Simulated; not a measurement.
# Ag4Lu, PBE with spin-orbit coupling: a self-consistent calculation at fixed positions

Program: an electronic-structure code (development build), plane waves with its own PAW datasets. The cell is a crystal's, with a point defect. It was generated, and needn't be a real material.

## Input

Lengths are in Å, energies in eV and positions fractional. Keys for the starting density, mixing and convergence are left out.

```yaml
crystal:
  lattice:
    - [-0.033986, -0.028611, 4.083939]
    - [3.372183, -3.273322, 2.037659]
    - [3.247507, 3.114659, -2.092172]
  atoms:
    - { symbol: Ag, position: [0.395835, 0.783596, 0.577377] }
    - { symbol: Ag, position: [0.220151, 0.405805, 0.81104] }
    - { symbol: Ag, position: [0.63256, 0.177543, 0.421988] }
    - { symbol: Lu, position: [0.818262, 0.590324, 0.210614] }
    - { symbol: Ag, position: [0.046745, 0.959248, 0.014173] }
kpoints:
  mp_grid: { grid: [5, 4, 4], shift: [0.0, 0.5, 0.5] }
magnetization:
  noncollinear: true
  spin_orbit: true
scf:
  occupations: { method: fermi_dirac, width: 0.123 }
hamiltonian:
  pseudopotentials: { kind: paw_fr }
  xc: pbe
basis:
  ecutwfc: 420
```

## Result

- Free energy: -45121.5544 eV per cell, -9024.3109 eV per atom (its zero depends on the PAW datasets)
- Energy extrapolated to zero smearing: -45121.5158 eV per cell
- Valence electrons: 101
- k-points at the start of the run: 40
- Spin: spinor wavefunctions, with every site's spin moment under 0.01 μB

Electrons near each atom are the smooth valence density's integral over a sphere (radii in Å: Ag 1.40, Lu 1.40). The spheres may overlap, only waves up to 11 Å⁻¹ are summed, and the values aren't ionic charges.

| Atom | Electrons |
|---|---|
| Ag 1 | 18.30 |
| Ag 2 | 18.23 |
| Ag 3 | 18.22 |
| Lu 4 | 23.09 |
| Ag 5 | 18.26 |

Long-wave Fourier components of the smooth valence density, as its integral over the cell times exp(-iG·r), in electrons:

| h k l | d, Å | Re | Im |
|---|---|---|---|
| 0 1 0 | 4.698 | -5.16 | 7.69 |
| 0 0 1 | 4.473 | -1.14 | -6.96 |
| 1 0 -1 | 3.501 | -3.37 | 0.42 |
| 1 1 -1 | 3.458 | 3.60 | -4.78 |
| 1 1 0 | 3.448 | -0.37 | -0.34 |
| 1 0 0 | 3.412 | 3.20 | 1.03 |
| 0 1 1 | 3.307 | 2.21 | 3.78 |
| 0 1 -1 | 3.177 | -7.39 | 0.17 |
| 1 -1 -1 | 2.424 | 55.0 | -10.9 |
| 1 2 0 | 2.405 | 55.5 | 3.49 |
| 1 2 -1 | 2.382 | -1.98 | 4.69 |
| 1 0 -2 | 2.375 | -6.87 | -4.40 |
| 1 -1 0 | 2.368 | -2.86 | -6.71 |
| 0 2 0 | 2.349 | 3.35 | -2.75 |

This state isn't known to be the ground state.
